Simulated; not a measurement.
# C2Se4, a composed functional: a self-consistent calculation at fixed positions

Program: an electronic-structure code (development build), plane waves with its own PAW datasets. The cell is a known structure type with other elements put in, at an estimated volume. It was generated, and needn't be a real material.

## Input

Lengths are in Å, energies in eV and positions fractional. Keys for the starting density, mixing and convergence are left out.

```yaml
crystal:
  lattice:
    - [3.41581, 2.982489, 0.0]
    - [3.41581, -2.982489, 0.0]
    - [0.0, 0.0, -9.577947]
  atoms:
    - { symbol: C, position: [0.0, 0.0, 0.5] }
    - { symbol: C, position: [0.5, 0.5, 0.0] }
    - { symbol: Se, position: [0.2, 0.8, 0.8719] }
    - { symbol: Se, position: [0.3, 0.7, 0.3719] }
    - { symbol: Se, position: [0.8, 0.2, 0.1281] }
    - { symbol: Se, position: [0.7, 0.3, 0.6281] }
kpoints:
  mp_grid: { grid: [4, 4, 2], shift: [0.5, 0.5, 0.0] }
magnetization:
  spin_polarized: false
scf:
  occupations: { method: cold, width: 0.0324 }
  lower_state_search: "off"
hamiltonian:
  pseudopotentials: { kind: paw }
  xc: { exchange: r2scan, correlation: pbesol }
basis:
  ecutwfc: 500
```

## Result

- Free energy: -22428.0647 eV per cell, -3738.0108 eV per atom (its zero depends on the PAW datasets)
- Energy extrapolated to zero smearing: -22428.0647 eV per cell
- Valence electrons: 72
- k-points at the start of the run: 12
- Spin: not polarised

Electrons near each atom are the smooth valence density's integral over a sphere (radii in Å: C 1.06, Se 1.40). The spheres may overlap, only waves up to 11 Å⁻¹ are summed, and the values aren't ionic charges.

| Atom | Electrons |
|---|---|
| C 1 | 3.08 |
| C 2 | 3.08 |
| Se 3 | 14.62 |
| Se 4 | 14.62 |
| Se 5 | 14.62 |
| Se 6 | 14.62 |

Long-wave Fourier components of the smooth valence density, as its integral over the cell times exp(-iG·r), in electrons:

| h k l | d, Å | Re | Im |
|---|---|---|---|
| 0 0 2 | 4.789 | 4.18 | 0.00 |
| 0 1 1 | 4.068 | 5.27 | 0.00 |
| 0 1 -1 | 4.068 | 5.27 | 0.00 |
| 1 0 1 | 4.068 | 5.27 | 0.00 |
| 1 0 -1 | 4.068 | 5.27 | 0.00 |
| 1 1 0 | 3.416 | 50.9 | 0.00 |
| 0 1 2 | 3.277 | -43.3 | 0.00 |
| 0 1 -2 | 3.277 | 43.3 | 0.00 |
| 1 0 2 | 3.277 | 43.3 | 0.00 |
| 1 0 -2 | 3.277 | -43.3 | 0.00 |
| 1 -1 0 | 2.982 | -31.1 | 0.00 |
| 1 -1 1 | 2.848 | 17.5 | 0.00 |
| 1 -1 -1 | 2.848 | -17.5 | 0.00 |
| 1 1 2 | 2.781 | 2.37 | 0.00 |

This state isn't known to be the ground state.
